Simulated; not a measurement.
# Hf2C2O8, PBEsol: a self-consistent calculation at fixed positions

Program: an electronic-structure code (development build), plane waves with its own PAW datasets. The cell is a known structure type with other elements put in, at an estimated volume, with no exact symmetry. It was generated, and needn't be a real material.

## Input

Lengths are in Å, energies in eV and positions fractional. Keys for the starting density, mixing and convergence are left out.

```yaml
crystal:
  lattice:
    - [-3.21858439, 3.13632046, 2.76407545]
    - [3.32840007, -3.19487932, 2.94965291]
    - [3.24204272, 3.21833765, -2.8286167]
  atoms:
    - { symbol: Hf, position: [0.856362, 0.112199, 0.745355] }
    - { symbol: Hf, position: [0.11695, 0.869412, 0.248059] }
    - { symbol: C, position: [0.371387, 0.628392, 0.749103] }
    - { symbol: C, position: [0.621325, 0.372279, 0.249125] }
    - { symbol: O, position: [0.262235, 0.209469, 0.068606] }
    - { symbol: O, position: [0.178753, 0.623782, 0.930409] }
    - { symbol: O, position: [0.631046, 0.206602, 0.430376] }
    - { symbol: O, position: [0.185418, 0.249189, 0.564744] }
    - { symbol: O, position: [0.736543, 0.813239, 0.939701] }
    - { symbol: O, position: [0.787588, 0.734172, 0.432166] }
    - { symbol: O, position: [0.374881, 0.803054, 0.561663] }
    - { symbol: O, position: [0.799095, 0.348419, 0.056084] }
kpoints:
  mp_grid: { grid: [4, 4, 4], shift: [0.0, 0.5, 0.5] }
magnetization:
  spin_polarized: false
scf:
  occupations: { method: fermi_dirac }
  lower_state_search: "off"
hamiltonian:
  pseudopotentials: { kind: paw }
  xc: pbesol
basis:
  ecutwfc: 420
```

## Result

- Free energy: -36179.3927 eV per cell, -3014.9494 eV per atom (its zero depends on the PAW datasets)
- Energy extrapolated to zero smearing: -36179.3927 eV per cell
- Valence electrons: 108
- k-points at the start of the run: 32
- Spin: not polarised

Electrons near each atom are the smooth valence density's integral over a sphere (radii in Å: Hf 1.40, C 1.06, O 0.95). The spheres may overlap, only waves up to 11 Å⁻¹ are summed, and the values aren't ionic charges.

| Atom | Electrons |
|---|---|
| Hf 1 | 24.59 |
| Hf 2 | 24.38 |
| C 3 | 3.88 |
| C 4 | 4.07 |
| O 5 | 5.78 |
| O 6 | 5.71 |
| O 7 | 5.80 |
| O 8 | 5.67 |
| O 9 | 5.80 |
| O 10 | 5.72 |
| O 11 | 5.81 |
| O 12 | 5.74 |

Long-wave Fourier components of the smooth valence density, as its integral over the cell times exp(-iG·r), in electrons:

| h k l | d, Å | Re | Im |
|---|---|---|---|
| 0 0 1 | 4.584 | -0.24 | -0.18 |
| 1 -1 0 | 4.548 | -0.45 | 1.12 |
| 0 1 0 | 4.392 | 25.6 | 0.73 |
| 0 1 -1 | 4.291 | -23.8 | -1.79 |
| 1 0 -1 | 4.231 | 25.8 | 1.19 |
| 1 0 0 | 4.204 | 23.3 | 2.93 |
| 1 -1 -1 | 3.283 | 45.6 | 1.38 |
| 1 -1 1 | 3.177 | -45.9 | -1.89 |
| 1 1 -1 | 2.855 | 1.05 | 2.58 |
| 1 -2 0 | 2.637 | -9.53 | 0.94 |
| 0 1 1 | 2.630 | 9.85 | 1.07 |
| 1 -2 1 | 2.587 | -12.5 | 0.59 |
| 1 0 -2 | 2.579 | -9.67 | -0.11 |
| 0 1 -2 | 2.565 | -10.5 | -0.02 |

This state isn't known to be the ground state.
